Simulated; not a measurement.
# KRu4O8, a composed functional +U: a self-consistent calculation at fixed positions

Program: an electronic-structure code (development build), plane waves with its own PAW datasets. The cell is a slab in vacuum. It was generated, and needn't be a real material.

## Input

Lengths are in Å, energies in eV and positions fractional. Keys for the starting density, mixing and convergence are left out.

```yaml
crystal:
  lattice:
    - [7.404369, 0.0, 0.0]
    - [0.616881, -3.129632, 0.0]
    - [0.0, 0.0, 17.699747]
  atoms:
    - { symbol: K, position: [0.983286, 0.046038, 0.401566] }
    - { symbol: Ru, position: [0.145509, 0.993729, 0.202246], spin: 2.0 }
    - { symbol: Ru, position: [0.461878, 0.257542, 0.070374], spin: -2.0 }
    - { symbol: Ru, position: [0.809742, 0.621125, 0.181658], spin: 2.0 }
    - { symbol: Ru, position: [0.50788, 0.306745, 0.322349], spin: -2.0 }
    - { symbol: O, position: [0.948328, 0.062324, 0.132928] }
    - { symbol: O, position: [0.643576, 0.766923, 0.379048] }
    - { symbol: O, position: [0.045548, 0.53978, 0.258257] }
    - { symbol: O, position: [0.359365, 0.782653, 0.002829] }
    - { symbol: O, position: [0.369366, 0.850899, 0.283445] }
    - { symbol: O, position: [0.278255, 0.412227, 0.14931] }
    - { symbol: O, position: [0.613094, 0.722277, 0.107911] }
    - { symbol: O, position: [0.680372, 0.205073, 0.237197] }
kpoints:
  mp_grid: { grid: [3, 6, 1], shift: [0.0, 0.0, 0.0] }
magnetization:
  spin_polarized: true
scf:
  occupations: { method: fermi_dirac, width: 0.0136 }
hamiltonian:
  pseudopotentials: { kind: paw }
  xc: { exchange: { pbe: 0.58, rpw86: 0.42 }, correlation: lda }
  hubbard:
    projectors: all-electron-ortho-atomic
    sites: [{ species: Ru, l: d, u_eff: 2.42 }]
basis:
  ecutwfc: 420
```

## Result

- Free energy: -29953.5293 eV per cell, -2304.1176 eV per atom (its zero depends on the PAW datasets)
- Energy extrapolated to zero smearing: -29953.5293 eV per cell
- Valence electrons: 121
- k-points at the start of the run: 10
- Spin: collinear
- Total spin moment of the cell: about -1.0 μB

Electrons near each atom are the smooth valence density's integral over a sphere (radii in Å: K 1.40, Ru 1.40, O 0.95). The spheres may overlap, only waves up to 11 Å⁻¹ are summed, and the values aren't ionic charges. The spin moments are the program's own, from other spheres that don't overlap.

| Atom | Electrons | Spin moment, μB |
|---|---|---|
| K 1 | 7.80 | 0.00 |
| Ru 2 | 15.47 | 0.91 |
| Ru 3 | 15.08 | -0.95 |
| Ru 4 | 15.31 | 0.64 |
| Ru 5 | 15.15 | -1.08 |
| O 6 | 5.71 | 0.12 |
| O 7 | 5.56 | -0.14 |
| O 8 | 5.71 | 0.09 |
| O 9 | 5.45 | -0.28 |
| O 10 | 5.70 | -0.10 |
| O 11 | 5.69 | 0.02 |
| O 12 | 5.73 | 0.00 |
| O 13 | 5.68 | -0.04 |

Long-wave Fourier components of the smooth valence density, as its integral over the cell times exp(-iG·r), in electrons:

| h k l | d, Å | Re | Im |
|---|---|---|---|
| 0 0 1 | 17.700 | 24.3 | -90.1 |
| 0 0 2 | 8.850 | -31.0 | -20.9 |
| 1 0 0 | 7.265 | -14.6 | -0.43 |
| 1 0 1 | 6.721 | -5.81 | -3.66 |
| 1 0 -1 | 6.721 | -11.2 | -11.5 |
| 0 0 3 | 5.900 | -5.05 | -4.30 |
| 1 0 2 | 5.615 | -14.2 | -9.36 |
| 1 0 -2 | 5.615 | -9.97 | 3.17 |
| 1 0 3 | 4.580 | -24.8 | 5.91 |
| 1 0 -3 | 4.580 | -37.1 | -18.8 |
| 0 0 4 | 4.425 | -8.56 | 2.37 |
| 1 0 4 | 3.779 | -3.85 | 25.5 |
| 1 0 -4 | 3.779 | 7.99 | -51.0 |
| 2 0 0 | 3.632 | 14.0 | 0.31 |

This state isn't known to be the ground state.
